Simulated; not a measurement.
# Ge2Cl6Rb2, a composed functional: a self-consistent calculation at fixed positions

Program: an electronic-structure code (development build), plane waves with its own PAW datasets. The cell matches entry 7221358 of the Crystallography Open Database, at 0.995 times its volume per atom.

## Input

Lengths are in Å, energies in eV and positions fractional. Keys for the starting density, mixing and convergence are left out.

```yaml
crystal:
  lattice:
    - [7.97487572, 0.0, 0.0]
    - [0.0, 6.92959594, 0.0]
    - [-1.62906904, 0.0, 5.55658551]
  atoms:
    - { symbol: Ge, position: [0.1205, 0.25, 0.0738] }
    - { symbol: Ge, position: [0.8795, 0.75, 0.9262] }
    - { symbol: Cl, position: [0.1256, 0.25, 0.6761] }
    - { symbol: Cl, position: [0.8744, 0.75, 0.3239] }
    - { symbol: Cl, position: [0.3233, 0.0062, 0.1878] }
    - { symbol: Cl, position: [0.6767, 0.5062, 0.8122] }
    - { symbol: Cl, position: [0.6767, 0.9938, 0.8122] }
    - { symbol: Cl, position: [0.3233, 0.4938, 0.1878] }
    - { symbol: Rb, position: [0.7057, 0.25, 0.3257] }
    - { symbol: Rb, position: [0.2943, 0.75, 0.6743] }
kpoints:
  mp_grid: { grid: [3, 3, 3], shift: [0.0, 0.5, 0.5] }
magnetization:
  spin_polarized: false
scf:
  occupations: { method: methfessel_paxton, width: 0.0573 }
  lower_state_search: "off"
hamiltonian:
  pseudopotentials: { kind: paw }
  xc: { exchange: { pbe: 0.63, rpbe: 0.37 }, correlation: lyp }
basis:
  ecutwfc: 420
```

## Result

- Free energy: -21640.0240 eV per cell, -2164.0024 eV per atom (its zero depends on the PAW datasets)
- Energy extrapolated to zero smearing: -21640.0240 eV per cell
- Valence electrons: 88
- k-points at the start of the run: 10
- Spin: not polarised

Electrons near each atom are the smooth valence density's integral over a sphere (radii in Å: Ge 1.40, Cl 1.28, Rb 1.40). The spheres may overlap, only waves up to 11 Å⁻¹ are summed, and the values aren't ionic charges.

| Atom | Electrons |
|---|---|
| Ge 1 | 12.80 |
| Ge 2 | 12.80 |
| Cl 3 | 6.23 |
| Cl 4 | 6.23 |
| Cl 5 | 6.24 |
| Cl 6 | 6.24 |
| Cl 7 | 6.24 |
| Cl 8 | 6.24 |
| Rb 9 | 7.44 |
| Rb 10 | 7.44 |

Long-wave Fourier components of the smooth valence density, as its integral over the cell times exp(-iG·r), in electrons:

| h k l | d, Å | Re | Im |
|---|---|---|---|
| 1 0 0 | 7.653 | 12.2 | 0.00 |
| 0 0 1 | 5.557 | 19.0 | 0.00 |
| 1 0 -1 | 5.254 | 17.3 | 0.00 |
| 1 1 0 | 5.137 | -12.3 | 0.00 |
| 1 -1 0 | 5.137 | 12.3 | 0.00 |
| 0 1 1 | 4.335 | -12.2 | 0.00 |
| 0 1 -1 | 4.335 | 12.2 | 0.00 |
| 1 1 -1 | 4.186 | -17.9 | 0.00 |
| 1 -1 -1 | 4.186 | 17.9 | 0.00 |
| 1 0 1 | 3.994 | 2.38 | 0.00 |
| 2 0 0 | 3.826 | -19.0 | 0.00 |
| 2 0 -1 | 3.671 | -5.63 | 0.00 |
| 0 2 0 | 3.465 | -22.0 | 0.00 |
| 1 1 1 | 3.460 | -13.1 | 0.00 |

This state isn't known to be the ground state.
